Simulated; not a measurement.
# BiRb2NaF6, revPBE: a self-consistent calculation at fixed positions

Program: an electronic-structure code (development build), plane waves with its own PAW datasets. The cell is strained, with displaced atoms. It was generated, and needn't be a real material.

## Input

Lengths are in Å, energies in eV and positions fractional. Keys for the starting density, mixing and convergence are left out.

```yaml
crystal:
  lattice:
    - [-0.02648, 4.27137, 4.352116]
    - [4.344249, -0.030073, 4.355709]
    - [4.324628, 4.255341, -0.010451]
  atoms:
    - { symbol: Bi, position: [0.020331, 0.005353, 0.987569] }
    - { symbol: Rb, position: [0.246717, 0.254521, 0.204671] }
    - { symbol: Rb, position: [0.744275, 0.767372, 0.760208] }
    - { symbol: Na, position: [0.465449, 0.542197, 0.464369] }
    - { symbol: F, position: [0.72937, 0.205146, 0.27947] }
    - { symbol: F, position: [0.268052, 0.764752, 0.212972] }
    - { symbol: F, position: [0.267797, 0.806522, 0.726391] }
    - { symbol: F, position: [0.741221, 0.258351, 0.751584] }
    - { symbol: F, position: [0.287476, 0.218547, 0.786413] }
    - { symbol: F, position: [0.833417, 0.696714, 0.20765] }
kpoints:
  mp_grid: { grid: [4, 4, 4], shift: [0.0, 0.0, 0.5] }
magnetization:
  spin_polarized: false
scf:
  occupations: { method: fermi_dirac }
  lower_state_search: "off"
hamiltonian:
  pseudopotentials: { kind: paw }
  xc: revpbe
basis:
  ecutwfc: 420
```

## Result

- Free energy: -25306.7802 eV per cell, -2530.6780 eV per atom (its zero depends on the PAW datasets)
- Energy extrapolated to zero smearing: -25306.7802 eV per cell
- Valence electrons: 84
- k-points at the start of the run: 32
- Spin: not polarised

Electrons near each atom are the smooth valence density's integral over a sphere (radii in Å: Bi 1.40, Rb 1.40, Na 1.40, F 0.96). The spheres may overlap, only waves up to 11 Å⁻¹ are summed, and the values aren't ionic charges.

| Atom | Electrons |
|---|---|
| Bi 1 | 13.14 |
| Rb 2 | 7.51 |
| Rb 3 | 7.49 |
| Na 4 | 8.65 |
| F 5 | 6.74 |
| F 6 | 6.81 |
| F 7 | 6.79 |
| F 8 | 6.73 |
| F 9 | 6.77 |
| F 10 | 6.74 |

Long-wave Fourier components of the smooth valence density, as its integral over the cell times exp(-iG·r), in electrons:

| h k l | d, Å | Re | Im |
|---|---|---|---|
| 0 1 0 | 5.018 | 7.81 | 1.06 |
| 1 0 0 | 5.013 | 2.56 | -3.63 |
| 0 0 1 | 4.987 | 8.51 | -0.34 |
| 1 1 1 | 4.971 | 2.42 | -2.37 |
| 1 1 0 | 4.359 | 17.5 | -1.72 |
| 0 1 1 | 4.348 | 18.1 | 4.24 |
| 1 0 1 | 4.278 | 17.5 | -4.56 |
| 1 0 -1 | 3.081 | 13.7 | -0.17 |
| 1 2 1 | 3.076 | 14.3 | -3.38 |
| 1 -1 0 | 3.066 | 9.13 | -4.37 |
| 0 1 -1 | 3.058 | 10.6 | -6.44 |
| 2 1 1 | 3.048 | 11.6 | 6.73 |
| 1 1 2 | 3.033 | 10.0 | 2.59 |
| 1 2 0 | 2.627 | 8.39 | -0.04 |

This state isn't known to be the ground state.
